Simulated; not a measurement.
# Cd2Br6Cs2, PBE: a self-consistent calculation at fixed positions

Program: an electronic-structure code (development build), plane waves with its own PAW datasets. The cell is strained, with displaced atoms. It was generated, and needn't be a real material.

## Input

Lengths are in Å, energies in eV and positions fractional. Keys for the starting density, mixing and convergence are left out.

```yaml
crystal:
  lattice:
    - [3.467474, 5.869879, 0.138071]
    - [-3.359521, 5.807552, -0.004166]
    - [0.122245, 0.066444, 5.823515]
  atoms:
    - { symbol: Cd, position: [0.003945, 0.980866, 0.999341] }
    - { symbol: Cd, position: [0.002749, 0.995097, 0.497509] }
    - { symbol: Br, position: [0.178483, 0.638413, 0.243198] }
    - { symbol: Br, position: [0.383691, 0.814338, 0.758063] }
    - { symbol: Br, position: [0.189826, 0.190139, 0.243947] }
    - { symbol: Br, position: [0.813939, 0.372093, 0.739718] }
    - { symbol: Br, position: [0.619807, 0.182538, 0.237927] }
    - { symbol: Br, position: [0.811037, 0.80645, 0.762403] }
    - { symbol: Cs, position: [0.674211, 0.665809, 0.253232] }
    - { symbol: Cs, position: [0.338483, 0.325681, 0.752286] }
kpoints:
  mp_grid: { grid: [3, 3, 3], shift: [0.5, 0.0, 0.5] }
magnetization:
  spin_polarized: false
scf:
  occupations: { method: fermi_dirac }
  lower_state_search: "off"
hamiltonian:
  pseudopotentials: { kind: paw }
  xc: pbe
basis:
  ecutwfc: 420
```

## Result

- Free energy: -44556.3495 eV per cell, -4455.6349 eV per atom (its zero depends on the PAW datasets)
- Energy extrapolated to zero smearing: -44556.3495 eV per cell
- Valence electrons: 100
- k-points at the start of the run: 14
- Spin: not polarised

Electrons near each atom are the smooth valence density's integral over a sphere (radii in Å: Cd 1.40, Br 1.40, Cs 1.40). The spheres may overlap, only waves up to 11 Å⁻¹ are summed, and the values aren't ionic charges.

| Atom | Electrons |
|---|---|
| Cd 1 | 18.94 |
| Cd 2 | 18.87 |
| Br 3 | 6.31 |
| Br 4 | 6.24 |
| Br 5 | 6.24 |
| Br 6 | 6.24 |
| Br 7 | 6.24 |
| Br 8 | 6.27 |
| Cs 9 | 6.77 |
| Cs 10 | 6.76 |

Long-wave Fourier components of the smooth valence density, as its integral over the cell times exp(-iG·r), in electrons:

| h k l | d, Å | Re | Im |
|---|---|---|---|
| 1 0 0 | 5.936 | 29.5 | -0.28 |
| 0 1 0 | 5.845 | 30.0 | 2.78 |
| 1 1 0 | 5.837 | 28.3 | 1.86 |
| 0 0 1 | 5.819 | 1.19 | -0.21 |
| 1 0 1 | 4.257 | -1.97 | -1.25 |
| 0 1 -1 | 4.175 | 1.61 | 2.05 |
| 1 1 1 | 4.168 | 1.81 | 1.94 |
| 1 1 -1 | 4.076 | -2.34 | 2.26 |
| 0 1 1 | 4.074 | -0.77 | 1.33 |
| 1 0 -1 | 4.060 | 1.47 | 0.29 |
| 1 -1 0 | 3.411 | 30.0 | -3.66 |
| 2 1 0 | 3.406 | 30.7 | 0.73 |
| 1 2 0 | 3.355 | 29.7 | 4.06 |
| 1 -1 1 | 2.997 | -0.51 | -1.26 |

This state isn't known to be the ground state.
